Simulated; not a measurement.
# In2O2Cl2, PBEsol: a self-consistent calculation at fixed positions

Program: an electronic-structure code (development build), plane waves with its own PAW datasets. The cell is a known structure type with other elements put in, at an estimated volume. It was generated, and needn't be a real material.

## Input

Lengths are in Å, energies in eV and positions fractional. Keys for the starting density, mixing and convergence are left out.

```yaml
crystal:
  lattice:
    - [3.893986, 0.0, 0.0]
    - [0.0, 3.883229, 0.0]
    - [0.0, 0.0, 8.250518]
  atoms:
    - { symbol: In, position: [0.0, 0.5, 0.07] }
    - { symbol: In, position: [0.5, 0.0, 0.93] }
    - { symbol: O, position: [0.0, 0.0, 0.94] }
    - { symbol: O, position: [0.5, 0.5, 0.06] }
    - { symbol: Cl, position: [0.0, 0.0, 0.3] }
    - { symbol: Cl, position: [0.5, 0.5, 0.7] }
kpoints:
  mp_grid: { grid: [5, 5, 2], shift: [0.0, 0.5, 0.5] }
magnetization:
  spin_polarized: false
scf:
  occupations: { method: cold, width: 0.0298 }
  lower_state_search: "off"
hamiltonian:
  pseudopotentials: { kind: paw }
  xc: pbesol
basis:
  ecutwfc: 420
```

## Result

- Free energy: -14295.0799 eV per cell, -2382.5133 eV per atom (its zero depends on the PAW datasets)
- Energy extrapolated to zero smearing: -14295.0799 eV per cell
- Valence electrons: 52
- k-points at the start of the run: 9
- Spin: not polarised

Electrons near each atom are the smooth valence density's integral over a sphere (radii in Å: In 1.40, O 0.95, Cl 1.28). The spheres may overlap, only waves up to 11 Å⁻¹ are summed, and the values aren't ionic charges.

| Atom | Electrons |
|---|---|
| In 1 | 11.91 |
| In 2 | 11.91 |
| O 3 | 5.81 |
| O 4 | 5.81 |
| Cl 5 | 6.14 |
| Cl 6 | 6.14 |

Long-wave Fourier components of the smooth valence density, as the integral over the cell of the density times exp(-iG·r), in electrons:

| h k l | d, Å | Re | Im |
|---|---|---|---|
| 0 0 1 | 8.251 | 28.0 | 0.00 |
| 0 0 2 | 4.125 | 11.4 | 0.00 |
| 1 0 1 | 3.522 | 0.00 | -11.6 |
| 1 0 -1 | 3.522 | 0.00 | 11.6 |
| 0 1 1 | 3.514 | 0.00 | 2.61 |
| 0 1 -1 | 3.514 | 0.00 | -2.61 |
| 1 0 2 | 2.832 | 0.00 | -1.54 |
| 1 0 -2 | 2.832 | 0.00 | 1.54 |
| 0 1 2 | 2.828 | 0.00 | 20.5 |
| 0 1 -2 | 2.828 | 0.00 | -20.5 |
| 0 0 3 | 2.750 | 11.9 | 0.00 |
| 1 1 0 | 2.750 | 0.76 | 0.00 |
| 1 -1 0 | 2.750 | 0.76 | 0.00 |
| 1 1 1 | 2.609 | -5.97 | 0.00 |

This state isn't known to be the ground state.
